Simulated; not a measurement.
# OS2La2Cu2, PBE: a self-consistent calculation at fixed positions

Program: an electronic-structure code (development build), plane waves with its own PAW datasets. The cell is a crystal's, with a point defect. It was generated, and needn't be a real material.

## Input

Lengths are in Å, energies in eV and positions fractional. Keys for the starting density, mixing and convergence are left out.

```yaml
crystal:
  lattice:
    - [3.902943, 0.009145, -0.015073]
    - [0.009145, 3.862332, 0.085553]
    - [-0.032126, 0.182345, 8.352473]
  atoms:
    - { symbol: O, position: [0.235072, 0.735169, 0.995967] }
    - { symbol: S, position: [0.243277, 0.244509, 0.65976] }
    - { symbol: S, position: [0.771823, 0.737042, 0.332534] }
    - { symbol: La, position: [0.24575, 0.25704, 0.147487] }
    - { symbol: La, position: [0.747903, 0.747962, 0.857232] }
    - { symbol: Cu, position: [0.249366, 0.747303, 0.501267] }
    - { symbol: Cu, position: [0.736564, 0.258411, 0.496384] }
kpoints:
  mp_grid: { grid: [5, 5, 2], shift: [0.0, 0.5, 0.5] }
magnetization:
  spin_polarized: false
scf:
  occupations: { method: fermi_dirac }
  lower_state_search: "off"
hamiltonian:
  pseudopotentials: { kind: paw }
  xc: pbe
total_charge: 1
basis:
  ecutwfc: 420
```

## Result

- Free energy: -28142.6034 eV per cell, -4020.3719 eV per atom (its zero depends on the PAW datasets)
- Energy extrapolated to zero smearing: -28142.5538 eV per cell
- Valence electrons: 77
- k-points at the start of the run: 25
- Spin: not polarised

Electrons near each atom are the smooth valence density's integral over a sphere (radii in Å: O 0.95, S 1.32, La 1.40, Cu 1.40). The spheres may overlap, only waves up to 11 Å⁻¹ are summed, and the values aren't ionic charges.

| Atom | Electrons |
|---|---|
| O 1 | 5.77 |
| S 2 | 5.41 |
| S 3 | 5.43 |
| La 4 | 8.23 |
| La 5 | 8.24 |
| Cu 6 | 18.68 |
| Cu 7 | 18.68 |

Long-wave Fourier components of the smooth valence density, as its integral over the cell times exp(-iG·r), in electrons:

| h k l | d, Å | Re | Im |
|---|---|---|---|
| 0 0 1 | 8.346 | -24.8 | -0.43 |
| 0 0 2 | 4.173 | 31.1 | 0.67 |
| 1 0 0 | 3.903 | -0.06 | -5.17 |
| 0 1 0 | 3.860 | -2.09 | 5.07 |
| 0 1 1 | 3.563 | -2.49 | 5.64 |
| 1 0 -1 | 3.546 | 3.26 | -4.16 |
| 1 0 1 | 3.525 | -0.33 | -4.97 |
| 0 1 -1 | 3.446 | 3.40 | 4.61 |
| 0 1 2 | 2.898 | -12.3 | 4.26 |
| 1 0 -2 | 2.862 | 11.1 | -4.42 |
| 1 0 2 | 2.839 | -12.8 | -4.38 |
| 0 0 3 | 2.782 | -25.7 | 0.34 |
| 0 1 -2 | 2.773 | 8.76 | 4.48 |
| 1 1 0 | 2.751 | 20.9 | 1.46 |

This state isn't known to be the ground state.
